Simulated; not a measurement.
# O2SeSm2, a composed functional: a self-consistent calculation at fixed positions

Program: an electronic-structure code (development build), plane waves with its own PAW datasets. The cell is strained, with displaced atoms. It was generated, and needn't be a real material.

## Input

Lengths are in Å, energies in eV and positions fractional. Keys for the starting density, mixing and convergence are left out.

```yaml
crystal:
  lattice:
    - [3.922182, -0.018424, 0.02906]
    - [-1.977047, 3.498032, -0.000895]
    - [0.051294, 0.027791, 6.852128]
  atoms:
    - { symbol: O, position: [0.36769, 0.702833, 0.603953] }
    - { symbol: O, position: [0.691904, 0.357533, 0.383315] }
    - { symbol: Se, position: [0.009529, 0.013043, 0.003862] }
    - { symbol: Sm, position: [0.354906, 0.697352, 0.285988] }
    - { symbol: Sm, position: [0.690607, 0.333083, 0.712814] }
kpoints:
  mp_grid: { grid: [5, 5, 3], shift: [0.0, 0.5, 0.5] }
magnetization:
  spin_polarized: false
scf:
  occupations: { method: fermi_dirac, width: 0.1292 }
  lower_state_search: "off"
hamiltonian:
  pseudopotentials: { kind: paw }
  xc: { exchange: { rpw86: 0.67, slater: 0.33 }, correlation: pbe }
basis:
  ecutwfc: 420
```

## Result

- Free energy: -22976.4172 eV per cell, -4595.2834 eV per atom (its zero depends on the PAW datasets)
- Energy extrapolated to zero smearing: -22975.4127 eV per cell
- Valence electrons: 60
- k-points at the start of the run: 38
- Spin: not polarised

Electrons near each atom are the smooth valence density's integral over a sphere (radii in Å: O 0.95, Se 1.40, Sm 1.40). The spheres may overlap, only waves up to 11 Å⁻¹ are summed, and the values aren't ionic charges.

| Atom | Electrons |
|---|---|
| O 1 | 5.65 |
| O 2 | 5.64 |
| Se 3 | 15.10 |
| Sm 4 | 13.77 |
| Sm 5 | 13.72 |

Long-wave Fourier components of the smooth valence density, as its integral over the cell times exp(-iG·r), in electrons:

| h k l | d, Å | Re | Im |
|---|---|---|---|
| 0 0 1 | 6.851 | -0.33 | -0.75 |
| 0 1 0 | 3.489 | -0.76 | 0.68 |
| 1 -1 0 | 3.433 | -4.60 | 0.79 |
| 0 0 2 | 3.426 | -3.79 | -0.56 |
| 1 0 0 | 3.405 | -2.74 | 1.62 |
| 0 1 1 | 3.119 | 26.8 | -2.52 |
| 0 1 -1 | 3.099 | 5.45 | -1.20 |
| 1 -1 1 | 3.080 | 26.0 | -0.79 |
| 1 0 1 | 3.070 | 6.85 | -0.42 |
| 1 -1 -1 | 3.058 | 8.21 | 0.79 |
| 1 0 -1 | 3.029 | 26.3 | -2.55 |
| 0 1 2 | 2.454 | 14.9 | -1.84 |
| 1 -1 2 | 2.436 | 17.3 | 0.15 |
| 1 0 2 | 2.436 | 13.4 | -1.77 |

This state isn't known to be the ground state.
